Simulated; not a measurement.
# Th2Mg4, r2SCAN: a self-consistent calculation at fixed positions

Program: an electronic-structure code (development build), plane waves with its own PAW datasets. The cell is strained, with displaced atoms. It was generated, and needn't be a real material.

## Input

Lengths are in Å, energies in eV and positions fractional. Keys for the starting density, mixing and convergence are left out.

```yaml
crystal:
  lattice:
    - [-0.009132, 4.270934, 4.249591]
    - [4.380861, -0.067307, 4.307766]
    - [4.359224, 4.307471, -0.045669]
  atoms:
    - { symbol: Th, position: [0.027031, 0.025011, 0.014909] }
    - { symbol: Th, position: [0.160483, 0.266745, 0.267499] }
    - { symbol: Mg, position: [0.643247, 0.662132, 0.625623] }
    - { symbol: Mg, position: [0.137065, 0.652481, 0.609687] }
    - { symbol: Mg, position: [0.609448, 0.607687, 0.09519] }
    - { symbol: Mg, position: [0.653413, 0.115153, 0.657223] }
kpoints:
  mp_grid: { grid: [4, 4, 4], shift: [0.0, 0.0, 0.5] }
magnetization:
  spin_polarized: false
scf:
  occupations: { method: gaussian, width: 0.0843 }
  lower_state_search: "off"
hamiltonian:
  pseudopotentials: { kind: paw }
  xc: r2scan
basis:
  ecutwfc: 500
```

## Result

- Free energy: -34193.7732 eV per cell, -5698.9622 eV per atom (its zero depends on the PAW datasets)
- Energy extrapolated to zero smearing: -34193.7625 eV per cell
- Valence electrons: 64
- k-points at the start of the run: 32
- Spin: not polarised

Electrons near each atom are the smooth valence density's integral over a sphere (radii in Å: Th 1.40, Mg 1.40). The spheres may overlap, only waves up to 11 Å⁻¹ are summed, and the values aren't ionic charges.

| Atom | Electrons |
|---|---|
| Th 1 | 8.50 |
| Th 2 | 8.51 |
| Mg 3 | 8.95 |
| Mg 4 | 8.96 |
| Mg 5 | 9.01 |
| Mg 6 | 8.99 |

Long-wave Fourier components of the smooth valence density, as its integral over the cell times exp(-iG·r), in electrons:

| h k l | d, Å | Re | Im |
|---|---|---|---|
| 0 1 0 | 5.060 | -2.87 | 5.13 |
| 0 0 1 | 5.027 | -3.48 | 5.51 |
| 1 0 0 | 4.969 | 0.39 | 4.95 |
| 1 1 1 | 4.955 | -5.79 | -9.31 |
| 0 1 1 | 4.375 | -3.90 | -0.45 |
| 1 0 1 | 4.322 | -6.09 | -4.42 |
| 1 1 0 | 4.301 | 2.24 | -4.79 |
| 0 1 -1 | 3.086 | 7.60 | -5.08 |
| 1 -1 0 | 3.085 | 7.08 | 4.16 |
| 1 2 1 | 3.071 | 7.03 | 5.80 |
| 1 1 2 | 3.064 | 7.64 | -6.38 |
| 1 0 -1 | 3.063 | 6.87 | 3.31 |
| 2 1 1 | 3.012 | 4.44 | 5.59 |
| 0 2 1 | 2.644 | 18.0 | 5.18 |

This state isn't known to be the ground state.
